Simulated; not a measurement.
# O2NaCu, ωPBEh: a self-consistent calculation at fixed positions

Program: an electronic-structure code (development build), plane waves with its own PAW datasets. The cell is strained, with displaced atoms. It was generated, and needn't be a real material.

## Input

Lengths are in Å, energies in eV and positions fractional. Keys for the starting density, mixing and convergence are left out.

```yaml
crystal:
  lattice:
    - [2.716453, -0.009092, 0.012196]
    - [1.340514, 5.188848, 0.014606]
    - [1.370974, -0.03262, 3.142986]
  atoms:
    - { symbol: O, position: [0.467131, 0.229564, 0.908475], spin: 0.0 }
    - { symbol: O, position: [0.579323, 0.771104, 0.090209], spin: 0.0 }
    - { symbol: Na, position: [0.020354, 0.499252, 0.493435], spin: 0.0 }
    - { symbol: Cu, position: [0.00121, 0.00676, 0.003684], spin: 1.0 }
kpoints:
  mp_grid: { grid: [5, 2, 4], shift: [0, 0, 0] }
magnetization:
  spin_polarized: true
scf:
  occupations: { method: fermi_dirac }
hamiltonian:
  pseudopotentials: { kind: paw }
  xc: wpbeh
basis:
  ecutwfc: 420
```

## Result

The hybrid ran on the mesh above. Its free energy and density were then corrected to a 7×4×6 mesh, by adding the change that a PBE run showed between the two meshes.

- Free energy: -9245.2706 eV per cell, -2311.3177 eV per atom (its zero depends on the PAW datasets)
- Valence electrons: 40
- k-points at the start of the run: 22
- Spin: collinear, with every site's spin moment under 0.01 μB

Electrons near each atom are the smooth valence density's integral over a sphere (radii in Å: O 0.95, Na 1.40, Cu 1.40). The spheres may overlap, only waves up to 11 Å⁻¹ are summed, and the values aren't ionic charges.

| Atom | Electrons |
|---|---|
| O 1 | 5.72 |
| O 2 | 5.68 |
| Na 3 | 8.51 |
| Cu 4 | 19.90 |

Long-wave Fourier components of the smooth valence density, as its integral over the cell times exp(-iG·r), in electrons:

| h k l | d, Å | Re | Im |
|---|---|---|---|
| 0 1 0 | 5.193 | 10.5 | -0.75 |
| 0 0 1 | 3.137 | 15.6 | -0.58 |
| 0 1 -1 | 2.694 | 16.4 | -0.48 |
| 0 1 1 | 2.676 | 25.2 | -0.60 |
| 0 2 0 | 2.597 | 11.7 | -1.05 |
| 1 0 1 | 2.436 | 2.32 | 0.77 |
| 1 1 1 | 2.426 | 12.4 | -0.48 |
| 1 0 0 | 2.419 | 11.8 | 0.17 |
| 1 1 0 | 2.415 | 3.40 | 0.62 |
| 1 -1 1 | 2.036 | 21.4 | -1.00 |
| 1 -1 0 | 2.022 | 7.47 | 0.90 |
| 1 2 1 | 2.018 | 8.30 | -1.25 |
| 1 2 0 | 2.016 | 21.7 | -2.45 |
| 0 2 -1 | 2.007 | 0.28 | -0.48 |

This state isn't known to be the ground state.
